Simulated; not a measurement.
# Np2Se2O2, PBE +U: a self-consistent calculation at fixed positions

Program: an electronic-structure code (development build), plane waves with its own PAW datasets. The cell matches entry 1563680 of the Crystallography Open Database, at 1.024 times its volume per atom.

## Input

Lengths are in Å, energies in eV and positions fractional. Keys for the starting density, mixing and convergence are left out.

```yaml
crystal:
  lattice:
    - [3.902984, 0.0, 0.0]
    - [0.0, 3.902984, 0.0]
    - [0.0, 0.0, 6.978404]
  atoms:
    - { symbol: Np, position: [0.25, 0.25, 0.18833], spin: 3.0 }
    - { symbol: Np, position: [0.75, 0.75, 0.81167], spin: 3.0 }
    - { symbol: Se, position: [0.25, 0.25, 0.63272] }
    - { symbol: Se, position: [0.75, 0.75, 0.36728] }
    - { symbol: O, position: [0.75, 0.25, 0.0] }
    - { symbol: O, position: [0.25, 0.75, 0.0] }
kpoints:
  mp_grid: { grid: [5, 5, 3], shift: [0.5, 0.5, 0.0] }
magnetization:
  spin_polarized: true
scf:
  occupations: { method: fermi_dirac, width: 0.068 }
hamiltonian:
  pseudopotentials: { kind: paw }
  xc: pbe
  hubbard:
    sites: [{ species: Np, l: f, u_eff: 2.14 }]
    projectors: all-electron-ortho-atomic
basis:
  ecutwfc: 420
```

## Result

- Free energy: -41208.5010 eV per cell, -6868.0835 eV per atom (its zero depends on the PAW datasets)
- Energy extrapolated to zero smearing: -41208.4981 eV per cell
- Valence electrons: 74
- k-points at the start of the run: 38 (the crystal's symmetry wasn't imposed)
- Spin: collinear
- Total spin moment of the cell: about 6.0 μB

Electrons near each atom are the smooth valence density's integral over a sphere (radii in Å: Np 1.40, Se 1.40, O 0.95). The spheres may overlap, only waves up to 11 Å⁻¹ are summed, and the values aren't ionic charges. The spin moments are the program's own, from other spheres that don't overlap.

| Atom | Electrons | Spin moment, μB |
|---|---|---|
| Np 1 | 11.99 | 2.78 |
| Np 2 | 11.99 | 2.78 |
| Se 3 | 15.11 | -0.14 |
| Se 4 | 15.11 | -0.14 |
| O 5 | 5.73 | -0.06 |
| O 6 | 5.73 | -0.06 |

Long-wave Fourier components of the smooth valence density, as the integral over the cell of the density times exp(-iG·r), in electrons:

| h k l | d, Å | Re | Im |
|---|---|---|---|
| 0 0 1 | 6.978 | 0.93 | 0.00 |
| 0 0 2 | 3.489 | -3.85 | 0.00 |
| 0 1 1 | 3.406 | 3.38 | 0.00 |
| 0 1 -1 | 3.406 | -3.38 | 0.00 |
| 1 0 1 | 3.406 | 3.36 | 0.00 |
| 1 0 -1 | 3.406 | -3.36 | 0.00 |
| 1 1 0 | 2.760 | -23.5 | 0.00 |
| 1 -1 0 | 2.760 | 23.5 | 0.00 |
| 0 1 2 | 2.601 | -26.8 | 0.00 |
| 0 1 -2 | 2.601 | 26.8 | 0.00 |
| 1 0 2 | 2.601 | -26.8 | 0.00 |
| 1 0 -2 | 2.601 | 26.8 | 0.00 |
| 1 1 1 | 2.566 | 17.3 | 0.00 |
| 1 1 -1 | 2.566 | 17.3 | 0.00 |

This state isn't known to be the ground state. An open f shell has many self-consistent states, and a run often ends in a higher one.
